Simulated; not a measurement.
# Li4Be2Si2Br8, r2SCAN: a self-consistent calculation at fixed positions

Program: an electronic-structure code (development build), plane waves with its own PAW datasets. The cell is a known structure type with other elements put in, then strained and with its atoms displaced. It was generated, and needn't be a real material.

## Input

Lengths are in Å, energies in eV and positions fractional. Keys for the starting density, mixing and convergence are left out.

```yaml
crystal:
  lattice:
    - [6.107746, -0.013033, 0.289898]
    - [-0.013785, 6.487079, -0.135779]
    - [0.333628, -0.168045, 8.017021]
  atoms:
    - { symbol: Li, position: [0.00339, 0.160374, 0.550967] }
    - { symbol: Li, position: [0.505488, 0.817522, 0.049782] }
    - { symbol: Li, position: [0.493214, 0.315528, 0.740374] }
    - { symbol: Li, position: [0.010678, 0.677121, 0.236732] }
    - { symbol: Be, position: [0.518809, 0.322017, 0.245862] }
    - { symbol: Be, position: [0.016493, 0.668257, 0.745885] }
    - { symbol: Si, position: [0.009506, 0.156942, 0.993546] }
    - { symbol: Si, position: [0.494568, 0.839533, 0.49785] }
    - { symbol: Br, position: [0.3459, 0.167322, 0.049596] }
    - { symbol: Br, position: [0.861272, 0.846725, 0.545411] }
    - { symbol: Br, position: [0.426993, 0.141342, 0.457357] }
    - { symbol: Br, position: [0.929406, 0.835694, 0.950404] }
    - { symbol: Br, position: [0.4093, 0.652761, 0.237879] }
    - { symbol: Br, position: [0.917648, 0.354863, 0.728217] }
    - { symbol: Br, position: [0.864185, 0.362154, 0.210406] }
    - { symbol: Br, position: [0.336568, 0.644788, 0.700912] }
kpoints:
  mp_grid: { grid: [3, 3, 3], shift: [0.5, 0.0, 0.0] }
magnetization:
  spin_polarized: false
scf:
  occupations: { method: fermi_dirac, width: 0.037 }
  lower_state_search: "off"
hamiltonian:
  pseudopotentials: { kind: paw }
  xc: r2scan
basis:
  ecutwfc: 500
```

## Result

- Free energy: -24623.6737 eV per cell, -1538.9796 eV per atom (its zero depends on the PAW datasets)
- Energy extrapolated to zero smearing: -24623.6630 eV per cell
- Valence electrons: 80
- k-points at the start of the run: 14
- Spin: not polarised

Electrons near each atom are the smooth valence density's integral over a sphere (radii in Å: Li 1.40, Be 1.31, Si 1.40, Br 1.40). The spheres may overlap, only waves up to 11 Å⁻¹ are summed, and the values aren't ionic charges.

| Atom | Electrons |
|---|---|
| Li 1 | 3.66 |
| Li 2 | 3.35 |
| Li 3 | 2.69 |
| Li 4 | 2.90 |
| Be 5 | 2.32 |
| Be 6 | 2.83 |
| Si 7 | 4.03 |
| Si 8 | 4.09 |
| Br 9 | 6.41 |
| Br 10 | 6.33 |
| Br 11 | 6.51 |
| Br 12 | 6.50 |
| Br 13 | 6.39 |
| Br 14 | 6.39 |
| Br 15 | 6.39 |
| Br 16 | 6.45 |

Long-wave Fourier components of the smooth valence density, as its integral over the cell times exp(-iG·r), in electrons:

| h k l | d, Å | Re | Im |
|---|---|---|---|
| 0 0 1 | 7.987 | -0.81 | 0.12 |
| 0 1 0 | 6.483 | 0.81 | 0.65 |
| 1 0 0 | 6.090 | 1.52 | -1.71 |
| 0 1 -1 | 5.139 | -0.08 | -2.06 |
| 1 0 1 | 5.065 | 3.98 | 5.11 |
| 0 1 1 | 4.934 | -1.62 | -1.44 |
| 1 0 -1 | 4.648 | 4.65 | -7.99 |
| 1 -1 0 | 4.442 | -0.92 | 0.96 |
| 1 1 0 | 4.435 | -0.33 | -0.89 |
| 1 -1 1 | 4.046 | -0.33 | -0.05 |
| 0 0 2 | 3.994 | -0.25 | -9.44 |
| 1 1 1 | 3.939 | -3.40 | 0.49 |
| 1 1 -1 | 3.819 | 3.93 | -4.15 |
| 1 -1 -1 | 3.737 | 4.22 | -4.47 |

This state isn't known to be the ground state.
